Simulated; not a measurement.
# Sr2Ir2O8, a composed functional: a self-consistent calculation at fixed positions

Program: an electronic-structure code (development build), plane waves with its own PAW datasets. The cell is a known structure type with other elements put in, at an estimated volume. It was generated, and needn't be a real material.

## Input

Lengths are in Å, energies in eV and positions fractional. Keys for the starting density, mixing and convergence are left out.

```yaml
crystal:
  lattice:
    - [0.0, 5.349237, 0.0]
    - [5.349237, 0.0, 0.0]
    - [2.674619, 2.674619, -5.965327]
  atoms:
    - { symbol: Sr, position: [0.875, 0.625, 0.75] }
    - { symbol: Sr, position: [0.125, 0.375, 0.25] }
    - { symbol: Ir, position: [0.375, 0.125, 0.75], spin: 1.0 }
    - { symbol: Ir, position: [0.625, 0.875, 0.25], spin: 1.0 }
    - { symbol: O, position: [0.1579, 0.2806, 0.9134] }
    - { symbol: O, position: [0.7806, 0.9287, 0.4134] }
    - { symbol: O, position: [0.4287, 0.806, 0.9134] }
    - { symbol: O, position: [0.306, 0.6579, 0.4134] }
    - { symbol: O, position: [0.8421, 0.7194, 0.0866] }
    - { symbol: O, position: [0.2194, 0.0713, 0.5866] }
    - { symbol: O, position: [0.5713, 0.194, 0.0866] }
    - { symbol: O, position: [0.694, 0.3421, 0.5866] }
kpoints:
  mp_grid: { grid: [4, 4, 3], shift: [0.5, 0.5, 0.5] }
magnetization:
  spin_polarized: true
scf:
  occupations: { method: fermi_dirac }
hamiltonian:
  pseudopotentials: { kind: paw }
  xc: { exchange: { rpbe: 0.42, rpw86: 0.58 }, correlation: lyp }
total_charge: -1
basis:
  ecutwfc: 420
```

## Result

- Free energy: -35643.8794 eV per cell, -2970.3233 eV per atom (its zero depends on the PAW datasets)
- Energy extrapolated to zero smearing: -35643.7661 eV per cell
- Valence electrons: 103
- k-points at the start of the run: 24
- Spin: collinear, with every site's spin moment under 0.01 μB

Electrons near each atom are the smooth valence density's integral over a sphere (radii in Å: Sr 1.40, Ir 1.40, O 0.95). The spheres may overlap, only waves up to 11 Å⁻¹ are summed, and the values aren't ionic charges.

| Atom | Electrons |
|---|---|
| Sr 1 | 8.11 |
| Sr 2 | 8.11 |
| Ir 3 | 17.68 |
| Ir 4 | 17.68 |
| O 5 | 5.82 |
| O 6 | 5.82 |
| O 7 | 5.82 |
| O 8 | 5.82 |
| O 9 | 5.82 |
| O 10 | 5.82 |
| O 11 | 5.82 |
| O 12 | 5.82 |

Long-wave Fourier components of the smooth valence density, as its integral over the cell times exp(-iG·r), in electrons:

| h k l | d, Å | Re | Im |
|---|---|---|---|
| 0 1 0 | 4.881 | 14.4 | 0.00 |
| 0 1 1 | 4.881 | 14.4 | 0.00 |
| 1 0 0 | 4.881 | -14.4 | 0.00 |
| 1 0 1 | 4.881 | 14.4 | 0.00 |
| 1 1 0 | 3.194 | -31.4 | 0.00 |
| 1 1 2 | 3.194 | 31.4 | 0.00 |
| 1 -1 1 | 3.194 | 31.4 | 0.00 |
| 1 -1 -1 | 3.194 | -31.4 | 0.00 |
| 0 1 2 | 3.192 | -15.3 | 0.00 |
| 1 0 2 | 3.192 | 15.3 | 0.00 |
| 0 1 -1 | 3.192 | -15.3 | 0.00 |
| 1 0 -1 | 3.192 | -15.3 | 0.00 |
| 0 0 2 | 2.983 | -11.8 | 0.00 |
| 0 2 1 | 2.675 | 6.77 | 0.00 |

This state isn't known to be the ground state.
